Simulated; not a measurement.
# Ba4Ge2S8, a composed functional: a self-consistent calculation at fixed positions

Program: an electronic-structure code (development build), plane waves with its own PAW datasets. The cell is a known structure type with other elements put in, at an estimated volume. It was generated, and needn't be a real material.

## Input

Lengths are in Å, energies in eV and positions fractional. Keys for the starting density, mixing and convergence are left out.

```yaml
crystal:
  lattice:
    - [6.860754, 0.0, 0.0]
    - [0.0, 6.956862, 0.0]
    - [-2.949081, 0.0, 8.499634]
  atoms:
    - { symbol: Ba, position: [0.2854, 0.25, 0.07688] }
    - { symbol: Ba, position: [0.7146, 0.75, 0.92312] }
    - { symbol: Ba, position: [0.21266, 0.25, 0.5458] }
    - { symbol: Ba, position: [0.78734, 0.75, 0.4542] }
    - { symbol: Ge, position: [0.79291, 0.25, 0.71097] }
    - { symbol: Ge, position: [0.20709, 0.75, 0.28903] }
    - { symbol: S, position: [0.63161, 0.25, 0.44204] }
    - { symbol: S, position: [0.36839, 0.75, 0.55796] }
    - { symbol: S, position: [0.98951, 0.49117, 0.22706] }
    - { symbol: S, position: [0.01049, 0.99117, 0.77294] }
    - { symbol: S, position: [0.01049, 0.50883, 0.77294] }
    - { symbol: S, position: [0.98951, 0.00883, 0.22706] }
    - { symbol: S, position: [0.5857, 0.25, 0.86643] }
    - { symbol: S, position: [0.4143, 0.75, 0.13357] }
kpoints:
  mp_grid: { grid: [3, 3, 2], shift: [0.5, 0.5, 0.0] }
magnetization:
  spin_polarized: false
scf:
  occupations: { method: fermi_dirac }
  lower_state_search: "off"
hamiltonian:
  pseudopotentials: { kind: paw }
  xc: { exchange: { pbe: 0.51, b88: 0.49 }, correlation: pbe }
basis:
  ecutwfc: 420
```

## Result

- Free energy: -39695.2317 eV per cell, -2835.3737 eV per atom (its zero depends on the PAW datasets)
- Energy extrapolated to zero smearing: -39695.2317 eV per cell
- Valence electrons: 116
- k-points at the start of the run: 8
- Spin: not polarised

Electrons near each atom are the smooth valence density's integral over a sphere (radii in Å: Ba 1.40, Ge 1.40, S 1.32). The spheres may overlap, only waves up to 11 Å⁻¹ are summed, and the values aren't ionic charges.

| Atom | Electrons |
|---|---|
| Ba 1 | 7.31 |
| Ba 2 | 7.31 |
| Ba 3 | 7.34 |
| Ba 4 | 7.34 |
| Ge 5 | 13.15 |
| Ge 6 | 13.15 |
| S 7 | 5.27 |
| S 8 | 5.27 |
| S 9 | 5.32 |
| S 10 | 5.32 |
| S 11 | 5.32 |
| S 12 | 5.32 |
| S 13 | 5.30 |
| S 14 | 5.30 |

Long-wave Fourier components of the smooth valence density, as its integral over the cell times exp(-iG·r), in electrons:

| h k l | d, Å | Re | Im |
|---|---|---|---|
| 0 0 1 | 8.500 | -7.45 | 0.00 |
| 1 0 0 | 6.482 | 11.7 | 0.00 |
| 1 0 -1 | 6.232 | 21.6 | 0.00 |
| 0 1 1 | 5.383 | 23.7 | 0.00 |
| 0 1 -1 | 5.383 | -23.7 | 0.00 |
| 1 1 0 | 4.742 | 9.67 | 0.00 |
| 1 -1 0 | 4.742 | -9.67 | 0.00 |
| 1 1 -1 | 4.642 | -11.0 | 0.00 |
| 1 -1 -1 | 4.642 | 11.0 | 0.00 |
| 1 0 1 | 4.493 | -26.5 | 0.00 |
| 0 0 2 | 4.250 | -14.6 | 0.00 |
| 1 0 -2 | 4.250 | -11.1 | 0.00 |
| 1 1 1 | 3.774 | -3.47 | 0.00 |
| 1 -1 1 | 3.774 | 3.47 | 0.00 |

This state isn't known to be the ground state.
